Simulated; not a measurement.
# B2Ag, r2SCAN: a self-consistent calculation at fixed positions

Program: an electronic-structure code (development build), plane waves with its own PAW datasets. The cell is strained, with displaced atoms. It was generated, and needn't be a real material.

## Input

Lengths are in Å, energies in eV and positions fractional. Keys for the starting density, mixing and convergence are left out.

```yaml
crystal:
  lattice:
    - [2.97822, 0.037214, -0.050474]
    - [-1.456882, 2.544554, 0.027278]
    - [-0.054512, 0.002545, 3.281601]
  atoms:
    - { symbol: B, position: [0.334557, 0.655439, 0.53201] }
    - { symbol: B, position: [0.650917, 0.311168, 0.517383] }
    - { symbol: Ag, position: [0.019224, 0.988766, 0.99605] }
kpoints:
  mp_grid: { grid: [7, 7, 6], shift: [0.0, 0.5, 0.5] }
magnetization:
  spin_polarized: false
scf:
  occupations: { method: fermi_dirac }
  lower_state_search: "off"
hamiltonian:
  pseudopotentials: { kind: paw }
  xc: r2scan
basis:
  ecutwfc: 500
```

## Result

- Free energy: -7914.0751 eV per cell, -2638.0250 eV per atom (its zero depends on the PAW datasets)
- Energy extrapolated to zero smearing: -7914.0571 eV per cell
- Valence electrons: 25
- k-points at the start of the run: 147
- Spin: not polarised

Electrons near each atom are the smooth valence density's integral over a sphere (radii in Å: B 1.15, Ag 1.40). The spheres may overlap, only waves up to 11 Å⁻¹ are summed, and the values aren't ionic charges.

| Atom | Electrons |
|---|---|
| B 1 | 3.56 |
| B 2 | 3.55 |
| Ag 3 | 18.67 |

Long-wave Fourier components of the smooth valence density, as its integral over the cell times exp(-iG·r), in electrons:

| h k l | d, Å | Re | Im |
|---|---|---|---|
| 0 0 1 | 3.280 | 10.1 | 0.85 |
| 1 0 0 | 2.602 | 9.91 | -1.42 |
| 0 1 0 | 2.563 | 10.1 | 0.68 |
| 1 -1 0 | 2.546 | 9.80 | -2.04 |
| 1 0 -1 | 2.067 | 9.34 | -1.15 |
| 1 -1 -1 | 2.041 | 9.02 | -1.80 |
| 0 1 1 | 2.022 | 8.96 | 0.79 |
| 0 1 -1 | 2.017 | 9.02 | 0.52 |
| 1 0 1 | 2.011 | 9.11 | -0.89 |
| 1 -1 1 | 1.983 | 8.63 | -1.48 |
| 0 0 2 | 1.640 | 6.65 | 0.11 |
| 1 1 0 | 1.498 | 4.98 | -0.26 |
| 2 -1 0 | 1.488 | 4.67 | -1.52 |
| 1 -2 0 | 1.466 | 4.47 | -1.21 |

This state isn't known to be the ground state.
